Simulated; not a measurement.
# S2InCo2, r2SCAN: a self-consistent calculation at fixed positions

Program: an electronic-structure code (development build), plane waves with its own PAW datasets. The cell is a known structure type with other elements put in, then strained and with its atoms displaced. It was generated, and needn't be a real material.

## Input

Lengths are in Å, energies in eV and positions fractional. Keys for the starting density, mixing and convergence are left out.

```yaml
crystal:
  lattice:
    - [-0.024973, 3.820783, 0.009533]
    - [3.792981, -0.024973, 0.025391]
    - [1.840037, 1.881398, -6.612183]
  atoms:
    - { symbol: S, position: [0.393186, 0.327333, 0.304107] }
    - { symbol: S, position: [0.629081, 0.653965, 0.69219] }
    - { symbol: In, position: [0.009527, 0.011192, 0.026146] }
    - { symbol: Co, position: [0.686211, 0.2694, 0.49514] }
    - { symbol: Co, position: [0.233977, 0.699038, 0.481732] }
kpoints:
  mp_grid: { grid: [5, 5, 3], shift: [0.5, 0.0, 0.0] }
magnetization:
  spin_polarized: false
scf:
  occupations: { method: gaussian, width: 0.2831 }
  lower_state_search: "off"
hamiltonian:
  pseudopotentials: { kind: paw }
  xc: r2scan
basis:
  ecutwfc: 500
```

## Result

- Free energy: -17686.5936 eV per cell, -3537.3187 eV per atom (its zero depends on the PAW datasets)
- Energy extrapolated to zero smearing: -17686.4594 eV per cell
- Valence electrons: 59
- k-points at the start of the run: 38
- Spin: not polarised

Electrons near each atom are the smooth valence density's integral over a sphere (radii in Å: S 1.32, In 1.40, Co 1.39). The spheres may overlap, only waves up to 11 Å⁻¹ are summed, and the values aren't ionic charges.

| Atom | Electrons |
|---|---|
| S 1 | 5.81 |
| S 2 | 5.39 |
| In 3 | 11.24 |
| Co 4 | 17.22 |
| Co 5 | 16.96 |

Long-wave Fourier components of the smooth valence density, as its integral over the cell times exp(-iG·r), in electrons:

| h k l | d, Å | Re | Im |
|---|---|---|---|
| 0 0 1 | 6.629 | -23.9 | -4.17 |
| 1 0 0 | 3.676 | -0.37 | -1.20 |
| 1 0 1 | 3.666 | 8.78 | -0.84 |
| 0 1 0 | 3.659 | -0.89 | -1.43 |
| 0 1 1 | 3.633 | 11.3 | -1.07 |
| 0 0 2 | 3.315 | 29.1 | 1.13 |
| 1 0 -1 | 2.898 | 16.2 | 1.24 |
| 0 1 -1 | 2.897 | 16.5 | 1.03 |
| 1 0 2 | 2.883 | 9.96 | -3.61 |
| 0 1 2 | 2.859 | 3.90 | -4.24 |
| 1 -1 0 | 2.709 | -11.0 | -3.86 |
| 1 1 1 | 2.674 | -10.8 | -11.7 |
| 1 -1 1 | 2.513 | 25.2 | 4.12 |
| 1 -1 -1 | 2.503 | 26.7 | 2.79 |

This state isn't known to be the ground state.
